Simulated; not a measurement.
# FeAl, PBE: a self-consistent calculation at fixed positions

Program: an electronic-structure code (development build), plane waves with its own PAW datasets. The cell is strained, with displaced atoms. It was generated, and needn't be a real material.

## Input

Lengths are in Å, energies in eV and positions fractional. Keys for the starting density, mixing and convergence are left out.

```yaml
crystal:
  lattice:
    - [2.852922, -0.004615, -0.018506]
    - [-0.004615, 2.854455, 0.007705]
    - [-0.018506, 0.007705, 2.847831]
  atoms:
    - { symbol: Fe, position: [0.418779, 0.421557, 0.475317] }
    - { symbol: Al, position: [0.963381, 0.93653, 0.912062] }
kpoints:
  mp_grid: { grid: [6, 6, 6], shift: [0.0, 0.0, 0.0] }
magnetization:
  spin_polarized: false
scf:
  occupations: { method: fermi_dirac }
  lower_state_search: "off"
hamiltonian:
  pseudopotentials: { kind: paw }
  xc: pbe
basis:
  ecutwfc: 420
```

## Result

- Free energy: -5018.4134 eV per cell, -2509.2067 eV per atom (its zero depends on the PAW datasets)
- Energy extrapolated to zero smearing: -5018.3685 eV per cell
- Valence electrons: 19
- k-points at the start of the run: 112
- Spin: not polarised

Electrons near each atom are the smooth valence density's integral over a sphere (radii in Å: Fe 1.40, Al 1.40). The spheres may overlap, only waves up to 11 Å⁻¹ are summed, and the values aren't ionic charges.

| Atom | Electrons |
|---|---|
| Fe 1 | 16.17 |
| Al 2 | 2.84 |

Long-wave Fourier components of the smooth valence density, as its integral over the cell times exp(-iG·r), in electrons:

| h k l | d, Å | Re | Im |
|---|---|---|---|
| 0 1 0 | 2.854 | -9.42 | -5.12 |
| 1 0 0 | 2.853 | -9.30 | -5.38 |
| 0 0 1 | 2.848 | -10.7 | -1.44 |
| 1 0 -1 | 2.029 | 7.82 | 2.97 |
| 0 1 1 | 2.021 | 6.66 | 5.00 |
| 1 -1 0 | 2.021 | 8.32 | 0.17 |
| 1 1 0 | 2.015 | 4.42 | 7.01 |
| 0 1 -1 | 2.011 | 7.79 | 2.79 |
| 1 0 1 | 2.002 | 6.49 | 5.08 |
| 1 -1 -1 | 1.658 | -6.86 | 1.05 |
| 1 1 -1 | 1.649 | -4.63 | -5.07 |
| 1 1 1 | 1.641 | -2.75 | -6.30 |
| 1 -1 1 | 1.638 | -6.75 | -1.21 |
| 0 2 0 | 1.427 | 2.95 | 4.48 |

This state isn't known to be the ground state.
